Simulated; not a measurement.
# YRh3B, r2SCANh: a self-consistent calculation at fixed positions

Program: an electronic-structure code (development build), plane waves with its own PAW datasets. The cell matches entry 1511319 of the Crystallography Open Database, at 0.996 times its volume per atom.

## Input

Lengths are in Å, energies in eV and positions fractional. Keys for the starting density, mixing and convergence are left out.

```yaml
crystal:
  lattice:
    - [4.159148, 0.0, 0.0]
    - [0.0, 4.159148, 0.0]
    - [0.0, 0.0, 4.159148]
  atoms:
    - { symbol: "Y", position: [0.0, 0.0, 0.0], spin: 0.0 }
    - { symbol: Rh, position: [0.0, 0.5, 0.5], spin: 1.0 }
    - { symbol: Rh, position: [0.5, 0.0, 0.5], spin: 1.0 }
    - { symbol: Rh, position: [0.5, 0.5, 0.0], spin: 1.0 }
    - { symbol: B, position: [0.5, 0.5, 0.5], spin: 0.0 }
kpoints:
  mp_grid: { grid: [3, 3, 3], shift: [0, 0, 0] }
magnetization:
  spin_polarized: true
scf:
  occupations: { method: fermi_dirac }
hamiltonian:
  pseudopotentials: { kind: paw }
  xc: r2scanh
basis:
  ecutwfc: 500
```

## Result

The hybrid ran on the mesh above. Its free energy and density were then corrected to a 4×4×4 mesh, by adding the change that an r2SCAN run showed between the two meshes.

- Free energy: -23264.4902 eV per cell, -4652.8980 eV per atom (its zero depends on the PAW datasets)
- Valence electrons: 65
- k-points at the start of the run: 4
- Spin: collinear
- Total spin moment of the cell: about 0.2 μB

Electrons near each atom are the smooth valence density's integral over a sphere (radii in Å: Y 1.40, Rh 1.40, B 1.15). The spheres may overlap, only waves up to 11 Å⁻¹ are summed, and the values aren't ionic charges. The spin moments are the program's own, from other spheres that don't overlap.

| Atom | Electrons | Spin moment, μB |
|---|---|---|
| Y 1 | 8.96 | -0.01 |
| Rh 2 | 16.56 | 0.05 |
| Rh 3 | 16.56 | 0.05 |
| Rh 4 | 16.56 | 0.05 |
| B 5 | 3.47 | -0.01 |

Long-wave Fourier components of the smooth valence density, as its integral over the cell times exp(-iG·r), in electrons:

| h k l | d, Å | Re | Im |
|---|---|---|---|
| 0 0 1 | 4.159 | -8.07 | 0.00 |
| 0 1 0 | 4.159 | -8.07 | 0.00 |
| 1 0 0 | 4.159 | -8.07 | 0.00 |
| 0 1 1 | 2.941 | -4.19 | 0.00 |
| 0 1 -1 | 2.941 | -4.19 | 0.00 |
| 1 0 1 | 2.941 | -4.19 | 0.00 |
| 1 0 -1 | 2.941 | -4.19 | 0.00 |
| 1 1 0 | 2.941 | -4.19 | 0.00 |
| 1 -1 0 | 2.941 | -4.19 | 0.00 |
| 1 1 1 | 2.401 | 28.6 | 0.00 |
| 1 1 -1 | 2.401 | 28.6 | 0.00 |
| 1 -1 1 | 2.401 | 28.6 | 0.00 |
| 1 -1 -1 | 2.401 | 28.6 | 0.00 |
| 0 0 2 | 2.080 | 24.7 | 0.00 |

This state isn't known to be the ground state.
